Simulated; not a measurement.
# C3H5Cl3, PBE: a self-consistent calculation at fixed positions

Program: an electronic-structure code (development build), plane waves with its own PAW datasets. The system is an isolated atom, molecule or cluster in a periodic box.

## Input

Lengths are in Å, energies in eV and positions fractional. Keys for the starting density, mixing and convergence are left out.

```yaml
crystal:
  lattice:
    - [11.344174, 0.0, 0.0]
    - [0.0, 11.493921, 0.0]
    - [0.0, 0.0, 10.979884]
  atoms:
    - { symbol: C, position: [0.58834314, 0.408573563, 0.434157287] }
    - { symbol: C, position: [0.47828777, 0.460270674, 0.513828665] }
    - { symbol: C, position: [0.418660845, 0.552481272, 0.445295143] }
    - { symbol: H, position: [0.62963214, 0.338261461, 0.477704622] }
    - { symbol: H, position: [0.552047151, 0.397846944, 0.349936922] }
    - { symbol: H, position: [0.661300434, 0.474982121, 0.434344915] }
    - { symbol: Cl, position: [0.381529773, 0.334286849, 0.527971244] }
    - { symbol: Cl, position: [0.535813811, 0.50872164, 0.650063078] }
    - { symbol: H, position: [0.394424072, 0.528958317, 0.369543175] }
    - { symbol: Cl, position: [0.508514548, 0.665713151, 0.413764828] }
    - { symbol: H, position: [0.338699566, 0.585314821, 0.512899093] }
kpoints:
  mp_grid: { grid: [1, 1, 1], shift: [0.0, 0.0, 0.0] }
magnetization:
  spin_polarized: false
scf:
  occupations: { method: gaussian, width: 0.0335 }
  lower_state_search: "off"
hamiltonian:
  pseudopotentials: { kind: paw }
  xc: pbe
basis:
  ecutwfc: 420
```

## Result

- Free energy: -4071.3176 eV per cell, -370.1198 eV per atom (its zero depends on the PAW datasets)
- Energy extrapolated to zero smearing: -4071.3176 eV per cell
- Valence electrons: 38
- k-points at the start of the run: 1
- Spin: not polarised

Electrons near each atom are the smooth valence density's integral over a sphere (radii in Å: C 1.06, H 0.66, Cl 1.28). The spheres may overlap, only waves up to 11 Å⁻¹ are summed, and the values aren't ionic charges.

| Atom | Electrons |
|---|---|
| C 1 | 4.61 |
| C 2 | 4.41 |
| C 3 | 4.81 |
| H 4 | 0.92 |
| H 5 | 0.97 |
| H 6 | 0.83 |
| Cl 7 | 6.30 |
| Cl 8 | 6.41 |
| H 9 | 1.14 |
| Cl 10 | 6.47 |
| H 11 | 0.73 |

Long-wave Fourier components of the smooth valence density, as its integral over the cell times exp(-iG·r), in electrons:

| h k l | d, Å | Re | Im |
|---|---|---|---|
| 0 1 0 | 11.494 | -27.9 | -2.31 |
| 1 0 0 | 11.344 | -31.8 | -2.62 |
| 0 0 1 | 10.980 | -31.0 | -1.23 |
| 1 1 0 | 8.074 | 22.3 | 1.49 |
| 1 -1 0 | 8.074 | 24.8 | 0.44 |
| 0 1 1 | 7.939 | 25.0 | 2.43 |
| 0 1 -1 | 7.939 | 19.7 | 3.11 |
| 1 0 1 | 7.890 | 26.0 | 4.02 |
| 1 0 -1 | 7.890 | 25.4 | 2.17 |
| 1 1 1 | 6.505 | -19.5 | -3.40 |
| 1 1 -1 | 6.505 | -15.3 | -1.75 |
| 1 -1 1 | 6.505 | -17.2 | 1.71 |
| 1 -1 -1 | 6.505 | -22.6 | -2.49 |
| 0 2 0 | 5.747 | 8.92 | 2.90 |

This state isn't known to be the ground state.
